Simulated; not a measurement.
# PrAg2Si2, PBE: a self-consistent calculation at fixed positions

Program: an electronic-structure code (development build), plane waves with its own PAW datasets. The cell is strained, with displaced atoms. It was generated, and needn't be a real material.

## Input

Lengths are in Å, energies in eV and positions fractional. Keys for the starting density, mixing and convergence are left out.

```yaml
crystal:
  lattice:
    - [0.047798, 4.25697, 0.057827]
    - [4.217377, 0.047798, -0.042605]
    - [2.186309, 2.079469, -5.417058]
  atoms:
    - { symbol: Pr, position: [0.991653, 0.99967, 0.006381] }
    - { symbol: Ag, position: [0.747678, 0.240842, 0.493556] }
    - { symbol: Ag, position: [0.249626, 0.752328, 0.490823] }
    - { symbol: Si, position: [0.379513, 0.385204, 0.242507] }
    - { symbol: Si, position: [0.615969, 0.626882, 0.765917] }
kpoints:
  mp_grid: { grid: [5, 5, 4], shift: [0.0, 0.0, 0.5] }
magnetization:
  spin_polarized: false
scf:
  occupations: { method: fermi_dirac }
  lower_state_search: "off"
hamiltonian:
  pseudopotentials: { kind: paw }
  xc: pbe
basis:
  ecutwfc: 420
```

## Result

- Free energy: -23388.5827 eV per cell, -4677.7165 eV per atom (its zero depends on the PAW datasets)
- Energy extrapolated to zero smearing: -23388.3445 eV per cell
- Valence electrons: 59
- k-points at the start of the run: 50
- Spin: not polarised

Electrons near each atom are the smooth valence density's integral over a sphere (radii in Å: Pr 1.40, Ag 1.40, Si 1.40). The spheres may overlap, only waves up to 11 Å⁻¹ are summed, and the values aren't ionic charges.

| Atom | Electrons |
|---|---|
| Pr 1 | 10.36 |
| Ag 2 | 18.31 |
| Ag 3 | 18.30 |
| Si 4 | 3.47 |
| Si 5 | 3.36 |

Long-wave Fourier components of the smooth valence density, as its integral over the cell times exp(-iG·r), in electrons:

| h k l | d, Å | Re | Im |
|---|---|---|---|
| 0 0 1 | 5.422 | -23.0 | -2.03 |
| 1 0 0 | 3.998 | 4.65 | 0.37 |
| 0 1 1 | 3.957 | 3.99 | -0.17 |
| 1 0 1 | 3.925 | 4.75 | 0.13 |
| 0 1 0 | 3.903 | 5.88 | 0.15 |
| 1 1 1 | 3.030 | -17.6 | -2.05 |
| 1 -1 0 | 2.961 | -17.6 | 0.71 |
| 1 0 -1 | 2.793 | 6.39 | 0.50 |
| 0 1 2 | 2.772 | 6.38 | -0.42 |
| 1 0 2 | 2.718 | 5.98 | -0.14 |
| 0 1 -1 | 2.717 | 4.68 | 0.22 |
| 0 0 2 | 2.711 | 26.3 | 1.99 |
| 1 1 0 | 2.650 | 27.4 | 0.94 |
| 1 1 2 | 2.640 | 27.2 | 2.78 |

This state isn't known to be the ground state.
